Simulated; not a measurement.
# F6Rb2KCr, PBE: a self-consistent calculation at fixed positions

Program: an electronic-structure code (development build), plane waves with its own PAW datasets. The cell matches entry 1532268 of the Crystallography Open Database, at 0.982 times its volume per atom.

## Input

Lengths are in Å, energies in eV and positions fractional. Keys for the starting density, mixing and convergence are left out.

```yaml
crystal:
  lattice:
    - [0.0, 4.381298, 4.381298]
    - [4.381298, 0.0, 4.381298]
    - [4.381298, 4.381298, 0.0]
  atoms:
    - { symbol: F, position: [0.78, 0.22, 0.22] }
    - { symbol: F, position: [0.22, 0.78, 0.22] }
    - { symbol: F, position: [0.22, 0.78, 0.78] }
    - { symbol: F, position: [0.78, 0.22, 0.78] }
    - { symbol: F, position: [0.22, 0.22, 0.78] }
    - { symbol: F, position: [0.78, 0.78, 0.22] }
    - { symbol: Rb, position: [0.25, 0.25, 0.25] }
    - { symbol: Rb, position: [0.75, 0.75, 0.75] }
    - { symbol: K, position: [0.5, 0.5, 0.5] }
    - { symbol: Cr, position: [0.0, 0.0, 0.0] }
kpoints:
  mp_grid: { grid: [4, 4, 4], shift: [0.0, 0.0, 0.0] }
magnetization:
  spin_polarized: false
scf:
  occupations: { method: fermi_dirac }
  lower_state_search: "off"
hamiltonian:
  pseudopotentials: { kind: paw }
  xc: pbe
basis:
  ecutwfc: 420
```

## Result

- Free energy: -16309.9651 eV per cell, -1630.9965 eV per atom (its zero depends on the PAW datasets)
- Energy extrapolated to zero smearing: -16309.7598 eV per cell
- Valence electrons: 83
- k-points at the start of the run: 8
- Spin: not polarised

Electrons near each atom are the smooth valence density's integral over a sphere (radii in Å: F 0.96, Rb 1.40, K 1.40, Cr 1.40). The spheres may overlap, only waves up to 11 Å⁻¹ are summed, and the values aren't ionic charges.

| Atom | Electrons |
|---|---|
| F 1 | 6.72 |
| F 2 | 6.72 |
| F 3 | 6.72 |
| F 4 | 6.72 |
| F 5 | 6.72 |
| F 6 | 6.72 |
| Rb 7 | 7.45 |
| Rb 8 | 7.45 |
| K 9 | 7.97 |
| Cr 10 | 14.24 |

Long-wave Fourier components of the smooth valence density, as its integral over the cell times exp(-iG·r), in electrons:

| h k l | d, Å | Re | Im |
|---|---|---|---|
| 0 0 1 | 5.059 | 12.0 | 0.00 |
| 0 1 0 | 5.059 | 12.0 | 0.00 |
| 1 0 0 | 5.059 | 12.0 | 0.00 |
| 1 1 1 | 5.059 | 12.0 | 0.00 |
| 0 1 1 | 4.381 | 19.4 | 0.00 |
| 1 0 1 | 4.381 | 19.4 | 0.00 |
| 1 1 0 | 4.381 | 19.4 | 0.00 |
| 0 1 -1 | 3.098 | 13.7 | 0.00 |
| 1 0 -1 | 3.098 | 13.7 | 0.00 |
| 1 1 2 | 3.098 | 13.7 | 0.00 |
| 1 2 1 | 3.098 | 13.7 | 0.00 |
| 1 -1 0 | 3.098 | 13.7 | 0.00 |
| 2 1 1 | 3.098 | 13.7 | 0.00 |
| 0 1 2 | 2.642 | 2.34 | 0.00 |

This state isn't known to be the ground state.
